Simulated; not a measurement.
# CrO2H, a composed functional: a self-consistent calculation at fixed positions

Program: an electronic-structure code (development build), plane waves with its own PAW datasets. The cell is strained, with displaced atoms. It was generated, and needn't be a real material.

## Input

Lengths are in Å, energies in eV and positions fractional. Keys for the starting density, mixing and convergence are left out.

```yaml
crystal:
  lattice:
    - [2.986707, 0.081982, -0.007233]
    - [-1.422355, 2.564684, 0.043111]
    - [-0.05822, -1.668466, 4.538944]
  atoms:
    - { symbol: Cr, position: [0.981887, 0.996868, 0.987448], spin: 3.0 }
    - { symbol: O, position: [0.614852, 0.202946, 0.794808], spin: 0.0 }
    - { symbol: O, position: [0.414416, 0.783236, 0.234675], spin: 0.0 }
    - { symbol: H, position: [0.523474, 0.987439, 0.47179], spin: 0.0 }
kpoints:
  mp_grid: { grid: [4, 4, 2], shift: [0, 0, 0] }
magnetization:
  spin_polarized: true
scf:
  occupations: { method: fermi_dirac }
hamiltonian:
  pseudopotentials: { kind: paw }
  xc:
    exchange: hjs_pbesol
    correlation: pbesol
    exx: { coeff: 0.207, omega: 0.225 }
basis:
  ecutwfc: 420
```

## Result

The hybrid ran on the mesh above. Its free energy and density were then corrected to a 7×7×4 mesh, by adding the change that a PBEsol run showed between the two meshes.

- Free energy: -4497.5164 eV per cell, -1124.3791 eV per atom (its zero depends on the PAW datasets)
- Valence electrons: 27
- k-points at the start of the run: 20
- Spin: collinear
- Total spin moment of the cell: about 3.0 μB

Electrons near each atom are the smooth valence density's integral over a sphere (radii in Å: Cr 1.40, O 0.95, H 0.66). The spheres may overlap, only waves up to 11 Å⁻¹ are summed, and the values aren't ionic charges. The spin moments are the program's own, from other spheres that don't overlap.

| Atom | Electrons | Spin moment, μB |
|---|---|---|
| Cr 1 | 14.11 | 2.31 |
| O 2 | 5.82 | 0.00 |
| O 3 | 5.84 | 0.00 |
| H 4 | 0.81 | 0.01 |

Long-wave Fourier components of the smooth valence density, as the integral over the cell of the density times exp(-iG·r), in electrons:

| h k l | d, Å | Re | Im |
|---|---|---|---|
| 0 0 1 | 4.564 | 12.6 | 0.57 |
| 1 0 0 | 2.608 | 1.38 | 1.64 |
| 0 1 -1 | 2.542 | 0.70 | -1.45 |
| 1 -1 0 | 2.496 | 1.72 | 1.66 |
| 1 0 -1 | 2.464 | 11.7 | 0.18 |
| 0 1 0 | 2.457 | 10.3 | 0.26 |
| 1 -1 1 | 2.357 | 11.4 | 0.48 |
| 0 0 2 | 2.282 | 1.23 | 2.55 |
| 1 0 1 | 2.107 | 2.52 | 2.27 |
| 1 -1 -1 | 2.054 | 2.29 | 0.19 |
| 0 1 -2 | 2.042 | 3.43 | -1.87 |
| 0 1 1 | 1.915 | 11.7 | 0.25 |
| 1 0 -2 | 1.895 | 11.4 | 0.37 |
| 1 -1 2 | 1.840 | 10.4 | -0.17 |

This state isn't known to be the ground state. The atoms' spin moments are those before the correction to the finer mesh. A hybrid can settle in a wrong state on a partly filled d or f shell, so these values are doubtful.
